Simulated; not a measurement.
# Sc2Cd6, a composed functional: a self-consistent calculation at fixed positions

Program: an electronic-structure code (development build), plane waves with its own PAW datasets. The cell is a known structure type with other elements put in, at an estimated volume, with no exact symmetry. It was generated, and needn't be a real material.

## Input

Lengths are in Å, energies in eV and positions fractional. Keys for the starting density, mixing and convergence are left out.

```yaml
crystal:
  lattice:
    - [3.14781159, 5.36649787, 0.13299146]
    - [-3.18203755, 5.3862589, 0.05838505]
    - [0.05719855, 0.08470996, 4.6320865]
  atoms:
    - { symbol: Sc, position: [0.32545, 0.327663, 0.233033] }
    - { symbol: Sc, position: [0.66114, 0.676497, 0.724991] }
    - { symbol: Cd, position: [0.826748, 0.850185, 0.261549] }
    - { symbol: Cd, position: [0.182519, 0.651703, 0.750154] }
    - { symbol: Cd, position: [0.338529, 0.820663, 0.263032] }
    - { symbol: Cd, position: [0.165007, 0.16451, 0.719485] }
    - { symbol: Cd, position: [0.844934, 0.320808, 0.239151] }
    - { symbol: Cd, position: [0.654599, 0.16177, 0.749555] }
kpoints:
  mp_grid: { grid: [4, 4, 4], shift: [0.0, 0.5, 0.0] }
magnetization:
  spin_polarized: false
scf:
  occupations: { method: fermi_dirac }
  lower_state_search: "off"
hamiltonian:
  pseudopotentials: { kind: paw }
  xc: { exchange: pbe, correlation: lda }
basis:
  ecutwfc: 420
```

## Result

- Free energy: -54169.6436 eV per cell, -6771.2055 eV per atom (its zero depends on the PAW datasets)
- Energy extrapolated to zero smearing: -54169.5801 eV per cell
- Valence electrons: 142
- k-points at the start of the run: 32
- Spin: not polarised

Electrons near each atom are the smooth valence density's integral over a sphere (radii in Å: Sc 1.40, Cd 1.40). The spheres may overlap, only waves up to 11 Å⁻¹ are summed, and the values aren't ionic charges.

| Atom | Electrons |
|---|---|
| Sc 1 | 9.62 |
| Sc 2 | 9.59 |
| Cd 3 | 18.94 |
| Cd 4 | 18.94 |
| Cd 5 | 18.96 |
| Cd 6 | 18.95 |
| Cd 7 | 18.92 |
| Cd 8 | 18.96 |

Long-wave Fourier components of the smooth valence density, as its integral over the cell times exp(-iG·r), in electrons:

| h k l | d, Å | Re | Im |
|---|---|---|---|
| 0 1 0 | 5.470 | 10.0 | -1.38 |
| 1 0 0 | 5.437 | 6.01 | -1.82 |
| 1 1 0 | 5.374 | 8.14 | 1.31 |
| 0 0 1 | 4.629 | -5.07 | -0.23 |
| 1 0 1 | 3.595 | 13.9 | -1.09 |
| 1 1 1 | 3.572 | -11.9 | 1.26 |
| 0 1 -1 | 3.538 | -15.3 | -0.29 |
| 0 1 1 | 3.529 | 9.44 | -3.94 |
| 1 0 -1 | 3.458 | -14.7 | 4.34 |
| 1 1 -1 | 3.446 | 15.4 | 5.19 |
| 1 -1 0 | 3.164 | -14.4 | 8.49 |
| 1 2 0 | 3.127 | -14.7 | 3.30 |
| 2 1 0 | 3.108 | -14.6 | -4.31 |
| 0 2 0 | 2.735 | -42.3 | -2.52 |

This state isn't known to be the ground state.
